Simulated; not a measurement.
# BiTiF3, PBE: a self-consistent calculation at fixed positions

Program: an electronic-structure code (development build), plane waves with its own PAW datasets. The cell is a known structure type with other elements put in, at an estimated volume. It was generated, and needn't be a real material.

## Input

Lengths are in Å, energies in eV and positions fractional. Keys for the starting density, mixing and convergence are left out.

```yaml
crystal:
  lattice:
    - [4.133956, 0.0, 0.0]
    - [0.0, 4.133956, 0.0]
    - [0.0, 0.0, 4.39975]
  atoms:
    - { symbol: Bi, position: [0.0, 0.0, 0.0] }
    - { symbol: Ti, position: [0.5, 0.5, 0.5382] }
    - { symbol: F, position: [0.5, 0.5, 0.113] }
    - { symbol: F, position: [0.5, 0.0, 0.615] }
    - { symbol: F, position: [0.0, 0.5, 0.615] }
kpoints:
  mp_grid: { grid: [4, 4, 4], shift: [0.5, 0.5, 0.0] }
magnetization:
  spin_polarized: false
scf:
  occupations: { method: gaussian, width: 0.2167 }
  lower_state_search: "off"
hamiltonian:
  pseudopotentials: { kind: paw }
  xc: pbe
basis:
  ecutwfc: 420
```

## Result

- Free energy: -17321.5884 eV per cell, -3464.3177 eV per atom (its zero depends on the PAW datasets)
- Energy extrapolated to zero smearing: -17321.4963 eV per cell
- Valence electrons: 48
- k-points at the start of the run: 9
- Spin: not polarised

Electrons near each atom are the smooth valence density's integral over a sphere (radii in Å: Bi 1.40, Ti 1.40, F 0.96). The spheres may overlap, only waves up to 11 Å⁻¹ are summed, and the values aren't ionic charges.

| Atom | Electrons |
|---|---|
| Bi 1 | 12.69 |
| Ti 2 | 11.14 |
| F 3 | 6.71 |
| F 4 | 6.72 |
| F 5 | 6.72 |

Long-wave Fourier components of the smooth valence density, as its integral over the cell times exp(-iG·r), in electrons:

| h k l | d, Å | Re | Im |
|---|---|---|---|
| 0 0 1 | 4.400 | -2.73 | 6.26 |
| 0 1 0 | 4.134 | -4.56 | 0.00 |
| 1 0 0 | 4.134 | -4.56 | 0.00 |
| 0 1 1 | 3.013 | 10.8 | 1.86 |
| 0 1 -1 | 3.013 | 10.8 | -1.86 |
| 1 0 1 | 3.013 | 10.8 | 1.86 |
| 1 0 -1 | 3.013 | 10.8 | -1.86 |
| 1 1 0 | 2.923 | 9.33 | 0.00 |
| 1 -1 0 | 2.923 | 9.33 | 0.00 |
| 1 1 1 | 2.435 | 10.9 | -7.99 |
| 1 1 -1 | 2.435 | 10.9 | 7.99 |
| 1 -1 1 | 2.435 | 10.9 | -7.99 |
| 1 -1 -1 | 2.435 | 10.9 | 7.99 |
| 0 0 2 | 2.200 | 11.8 | -15.6 |

This state isn't known to be the ground state.
